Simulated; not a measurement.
# B6La10, r2SCAN: a self-consistent calculation at fixed positions

Program: an electronic-structure code (development build), plane waves with its own PAW datasets. The cell is a known structure type with other elements put in, at an estimated volume. It was generated, and needn't be a real material.

## Input

Lengths are in Å, energies in eV and positions fractional. Keys for the starting density, mixing and convergence are left out.

```yaml
crystal:
  lattice:
    - [0.0, 7.523357, 0.0]
    - [7.523357, 0.0, 0.0]
    - [3.761679, 3.761679, -6.65321]
  atoms:
    - { symbol: B, position: [0.25, 0.25, 0.5] }
    - { symbol: B, position: [0.75, 0.75, 0.5] }
    - { symbol: B, position: [0.8865, 0.3865, 0.0] }
    - { symbol: B, position: [0.3865, 0.1135, 0.0] }
    - { symbol: B, position: [0.1135, 0.6135, 0.0] }
    - { symbol: B, position: [0.6135, 0.8865, 0.0] }
    - { symbol: La, position: [0.0, 0.0, 0.0] }
    - { symbol: La, position: [0.5, 0.5, 0.0] }
    - { symbol: La, position: [0.8235, 0.3235, 0.7068] }
    - { symbol: La, position: [0.3235, 0.4697, 0.7068] }
    - { symbol: La, position: [0.4697, 0.9697, 0.7068] }
    - { symbol: La, position: [0.9697, 0.8235, 0.7068] }
    - { symbol: La, position: [0.6765, 0.5303, 0.2932] }
    - { symbol: La, position: [0.1765, 0.6765, 0.2932] }
    - { symbol: La, position: [0.0303, 0.1765, 0.2932] }
    - { symbol: La, position: [0.5303, 0.0303, 0.2932] }
kpoints:
  mp_grid: { grid: [3, 3, 3], shift: [0.0, 0.0, 0.5] }
magnetization:
  spin_polarized: false
scf:
  occupations: { method: gaussian, width: 0.0829 }
  lower_state_search: "off"
hamiltonian:
  pseudopotentials: { kind: paw }
  xc: r2scan
basis:
  ecutwfc: 500
```

## Result

- Free energy: -63583.8377 eV per cell, -3973.9899 eV per atom (its zero depends on the PAW datasets)
- Energy extrapolated to zero smearing: -63583.8038 eV per cell
- Valence electrons: 128
- k-points at the start of the run: 6
- Spin: not polarised

Electrons near each atom are the smooth valence density's integral over a sphere (radii in Å: B 1.15, La 1.40). The spheres may overlap, only waves up to 11 Å⁻¹ are summed, and the values aren't ionic charges.

| Atom | Electrons |
|---|---|
| B 1 | 2.35 |
| B 2 | 2.35 |
| B 3 | 2.43 |
| B 4 | 2.43 |
| B 5 | 2.43 |
| B 6 | 2.43 |
| La 7 | 8.33 |
| La 8 | 8.33 |
| La 9 | 8.31 |
| La 10 | 8.31 |
| La 11 | 8.31 |
| La 12 | 8.31 |
| La 13 | 8.31 |
| La 14 | 8.31 |
| La 15 | 8.31 |
| La 16 | 8.31 |

Long-wave Fourier components of the smooth valence density, as its integral over the cell times exp(-iG·r), in electrons:

| h k l | d, Å | Re | Im |
|---|---|---|---|
| 0 0 1 | 6.653 | 4.04 | 0.00 |
| 1 1 1 | 5.320 | 2.58 | 0.00 |
| 1 -1 0 | 5.320 | 2.58 | 0.00 |
| 1 1 0 | 4.155 | 5.80 | 0.00 |
| 1 1 2 | 4.155 | 5.80 | 0.00 |
| 1 -1 1 | 4.155 | 5.80 | 0.00 |
| 1 -1 -1 | 4.155 | 5.80 | 0.00 |
| 0 2 1 | 3.762 | -11.2 | 0.00 |
| 2 0 1 | 3.762 | -11.2 | 0.00 |
| 0 0 2 | 3.327 | -12.9 | 0.00 |
| 0 2 0 | 3.275 | 12.7 | 0.00 |
| 2 0 0 | 3.275 | 12.7 | 0.00 |
| 0 2 2 | 3.275 | 12.7 | 0.00 |
| 2 0 2 | 3.275 | 12.7 | 0.00 |

This state isn't known to be the ground state.
